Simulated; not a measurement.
# Tl2S4Ga2, ωPBEh: a self-consistent calculation at fixed positions

Program: an electronic-structure code (development build), plane waves with its own PAW datasets. The cell is a known structure type with other elements put in, then strained and with its atoms displaced. It was generated, and needn't be a real material.

## Input

Lengths are in Å, energies in eV and positions fractional. Keys for the starting density, mixing and convergence are left out.

```yaml
crystal:
  lattice:
    - [-0.004358, 5.685231, -0.011099]
    - [5.747175, -0.004358, 0.010455]
    - [2.860943, 2.851546, -5.710952]
  atoms:
    - { symbol: Tl, position: [0.508498, 0.508735, 0.991582] }
    - { symbol: Tl, position: [0.277019, 0.752948, 0.484119] }
    - { symbol: S, position: [0.370471, 0.303713, 0.730475] }
    - { symbol: S, position: [0.687711, 0.114742, 0.238396] }
    - { symbol: S, position: [0.877812, 0.938829, 0.737067] }
    - { symbol: S, position: [0.083125, 0.638257, 0.259789] }
    - { symbol: Ga, position: [0.005989, 0.002704, 0.003052] }
    - { symbol: Ga, position: [0.759677, 0.274568, 0.503997] }
kpoints:
  mp_grid: { grid: [3, 2, 2], shift: [0, 0, 0] }
magnetization:
  spin_polarized: false
scf:
  occupations: { method: fermi_dirac }
hamiltonian:
  pseudopotentials: { kind: paw }
  xc: wpbeh
basis:
  ecutwfc: 420
```

## Result

The hybrid ran on the mesh above. Its free energy and density were then corrected to a 4×4×3 mesh, by adding the change that a PBE run showed between the two meshes.

- Free energy: -34052.6814 eV per cell, -4256.5852 eV per atom (its zero depends on the PAW datasets)
- Valence electrons: 76
- k-points at the start of the run: 8
- Spin: not polarised

Electrons near each atom are the smooth valence density's integral over a sphere (radii in Å: Tl 1.40, S 1.32, Ga 1.40). The spheres may overlap, only waves up to 11 Å⁻¹ are summed, and the values aren't ionic charges.

| Atom | Electrons |
|---|---|
| Tl 1 | 11.36 |
| Tl 2 | 11.45 |
| S 3 | 5.53 |
| S 4 | 5.47 |
| S 5 | 5.43 |
| S 6 | 5.49 |
| Ga 7 | 12.30 |
| Ga 8 | 12.24 |

Long-wave Fourier components of the smooth valence density, as the integral over the cell of the density times exp(-iG·r), in electrons:

| h k l | d, Å | Re | Im |
|---|---|---|---|
| 0 0 1 | 5.711 | -0.89 | -0.39 |
| 0 1 0 | 5.141 | 2.66 | -2.56 |
| 0 1 1 | 5.126 | 6.96 | 2.54 |
| 1 0 1 | 5.097 | 2.48 | -2.99 |
| 1 0 0 | 5.082 | 2.23 | 2.96 |
| 1 -1 0 | 4.045 | 0.18 | 0.50 |
| 1 1 1 | 4.039 | 1.07 | 0.61 |
| 1 -1 1 | 3.309 | 33.9 | 11.9 |
| 1 1 2 | 3.298 | 34.6 | -14.7 |
| 1 1 0 | 3.297 | 34.0 | 6.84 |
| 1 -1 -1 | 3.292 | 32.7 | -12.2 |
| 0 1 -1 | 3.179 | 0.41 | 1.09 |
| 1 0 2 | 3.169 | 1.89 | 0.12 |
| 0 1 2 | 3.168 | -4.49 | -2.13 |

This state isn't known to be the ground state.
